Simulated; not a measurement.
# V4O6, PBE: a self-consistent calculation at fixed positions

Program: an electronic-structure code (development build), plane waves with its own PAW datasets. The cell is a known structure type with other elements put in, then strained and with its atoms displaced. It was generated, and needn't be a real material.

## Input

Lengths are in Å, energies in eV and positions fractional. Keys for the starting density, mixing and convergence are left out.

```yaml
crystal:
  lattice:
    - [2.340024, 4.068842, 0.047924]
    - [-2.414717, 4.111966, -0.007495]
    - [0.075315, -2.705698, 4.259779]
  atoms:
    - { symbol: V, position: [0.354572, 0.334204, 0.053753] }
    - { symbol: V, position: [0.141946, 0.13233, 0.434167] }
    - { symbol: V, position: [0.638151, 0.660225, 0.931481] }
    - { symbol: V, position: [0.861536, 0.826723, 0.55362] }
    - { symbol: O, position: [0.955352, 0.557554, 0.75201] }
    - { symbol: O, position: [0.21715, 0.958606, 0.741936] }
    - { symbol: O, position: [0.55563, 0.24332, 0.742973] }
    - { symbol: O, position: [0.065733, 0.430257, 0.259067] }
    - { symbol: O, position: [0.754295, 0.052526, 0.252237] }
    - { symbol: O, position: [0.448813, 0.749519, 0.257714] }
kpoints:
  mp_grid: { grid: [5, 5, 4], shift: [0.0, 0.5, 0.5] }
magnetization:
  spin_polarized: false
scf:
  occupations: { method: fermi_dirac }
  lower_state_search: "off"
hamiltonian:
  pseudopotentials: { kind: paw }
  xc: pbe
basis:
  ecutwfc: 420
```

## Result

- Free energy: -15058.3352 eV per cell, -1505.8335 eV per atom (its zero depends on the PAW datasets)
- Energy extrapolated to zero smearing: -15058.1856 eV per cell
- Valence electrons: 88
- k-points at the start of the run: 50
- Spin: not polarised

Electrons near each atom are the smooth valence density's integral over a sphere (radii in Å: V 1.40, O 0.95). The spheres may overlap, only waves up to 11 Å⁻¹ are summed, and the values aren't ionic charges.

| Atom | Electrons |
|---|---|
| V 1 | 13.97 |
| V 2 | 14.37 |
| V 3 | 13.65 |
| V 4 | 14.47 |
| O 5 | 5.97 |
| O 6 | 5.97 |
| O 7 | 5.89 |
| O 8 | 5.94 |
| O 9 | 5.95 |
| O 10 | 5.93 |

Long-wave Fourier components of the smooth valence density, as its integral over the cell times exp(-iG·r), in electrons:

| h k l | d, Å | Re | Im |
|---|---|---|---|
| 0 0 1 | 4.272 | -1.09 | 0.16 |
| 0 1 0 | 3.924 | 1.52 | 0.54 |
| 1 0 0 | 3.914 | 1.22 | -0.80 |
| 1 1 -1 | 3.885 | -0.46 | 0.75 |
| 0 1 -1 | 3.504 | -10.5 | -0.40 |
| 1 1 0 | 3.464 | -13.8 | -0.29 |
| 1 0 -1 | 3.401 | -13.7 | -0.39 |
| 1 0 1 | 2.551 | -23.0 | -0.06 |
| 0 1 1 | 2.516 | -21.1 | -2.56 |
| 1 1 -2 | 2.510 | -23.3 | 0.41 |
| 1 2 -1 | 2.384 | 15.3 | 2.78 |
| 1 -1 0 | 2.377 | 17.9 | -1.34 |
| 2 1 -1 | 2.346 | 16.1 | 0.86 |
| 0 1 -2 | 2.195 | 1.03 | 0.86 |

This state isn't known to be the ground state.
